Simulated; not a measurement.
# Se8P2Na6, r2SCAN: a self-consistent calculation at fixed positions

Program: an electronic-structure code (development build), plane waves with its own PAW datasets. The cell is a known structure type with other elements put in, at an estimated volume. It was generated, and needn't be a real material.

## Input

Lengths are in Å, energies in eV and positions fractional. Keys for the starting density, mixing and convergence are left out.

```yaml
crystal:
  lattice:
    - [8.016488, 0.0, 0.0]
    - [0.0, 6.943103, 0.0]
    - [0.0, 0.0, 6.652069]
  atoms:
    - { symbol: Se, position: [0.5, 0.68351, 0.64934] }
    - { symbol: Se, position: [0.0, 0.31649, 0.14934] }
    - { symbol: P, position: [0.5, 0.67577, 0.00079] }
    - { symbol: P, position: [0.0, 0.32423, 0.50079] }
    - { symbol: Se, position: [0.5, 0.36266, 0.12443] }
    - { symbol: Se, position: [0.0, 0.63734, 0.62443] }
    - { symbol: Na, position: [0.25567, 0.18008, 0.98917] }
    - { symbol: Na, position: [0.24433, 0.81992, 0.48917] }
    - { symbol: Na, position: [0.74433, 0.18008, 0.98917] }
    - { symbol: Na, position: [0.75567, 0.81992, 0.48917] }
    - { symbol: Se, position: [0.23839, 0.16421, 0.61509] }
    - { symbol: Se, position: [0.26161, 0.83579, 0.11509] }
    - { symbol: Se, position: [0.76161, 0.16421, 0.61509] }
    - { symbol: Se, position: [0.73839, 0.83579, 0.11509] }
    - { symbol: Na, position: [0.5, 0.35175, 0.50364] }
    - { symbol: Na, position: [0.0, 0.64825, 0.00364] }
kpoints:
  mp_grid: { grid: [3, 3, 3], shift: [0.5, 0.0, 0.0] }
magnetization:
  spin_polarized: false
scf:
  occupations: { method: fermi_dirac }
  lower_state_search: "off"
hamiltonian:
  pseudopotentials: { kind: paw }
  xc: r2scan
basis:
  ecutwfc: 500
```

## Result

- Free energy: -54282.9334 eV per cell, -3392.6833 eV per atom (its zero depends on the PAW datasets)
- Energy extrapolated to zero smearing: -54282.9330 eV per cell
- Valence electrons: 192
- k-points at the start of the run: 8
- Spin: not polarised

Electrons near each atom are the smooth valence density's integral over a sphere (radii in Å: Se 1.40, P 1.39, Na 1.40). The spheres may overlap, only waves up to 11 Å⁻¹ are summed, and the values aren't ionic charges.

| Atom | Electrons |
|---|---|
| Se 1 | 15.15 |
| Se 2 | 15.15 |
| P 3 | 4.51 |
| P 4 | 4.51 |
| Se 5 | 15.15 |
| Se 6 | 15.15 |
| Na 7 | 8.70 |
| Na 8 | 8.70 |
| Na 9 | 8.70 |
| Na 10 | 8.70 |
| Se 11 | 15.13 |
| Se 12 | 15.13 |
| Se 13 | 15.13 |
| Se 14 | 15.13 |
| Na 15 | 8.64 |
| Na 16 | 8.64 |

Long-wave Fourier components of the smooth valence density, as the integral over the cell of the density times exp(-iG·r), in electrons:

| h k l | d, Å | Re | Im |
|---|---|---|---|
| 0 1 0 | 6.943 | -0.34 | 0.00 |
| 1 1 0 | 5.248 | 0.00 | -0.14 |
| 1 -1 0 | 5.248 | 0.00 | 0.14 |
| 1 0 1 | 5.119 | 1.63 | -0.54 |
| 1 0 -1 | 5.119 | 1.63 | 0.54 |
| 0 1 1 | 4.803 | -1.62 | -4.32 |
| 0 1 -1 | 4.803 | 1.62 | -4.32 |
| 1 1 1 | 4.120 | -2.68 | -1.80 |
| 1 1 -1 | 4.120 | -2.68 | 1.80 |
| 1 -1 1 | 4.120 | -2.68 | -1.80 |
| 1 -1 -1 | 4.120 | -2.68 | 1.80 |
| 2 0 0 | 4.008 | -9.49 | 0.00 |
| 0 2 0 | 3.472 | -66.7 | 0.00 |
| 2 1 0 | 3.471 | -71.7 | 0.00 |

This state isn't known to be the ground state.
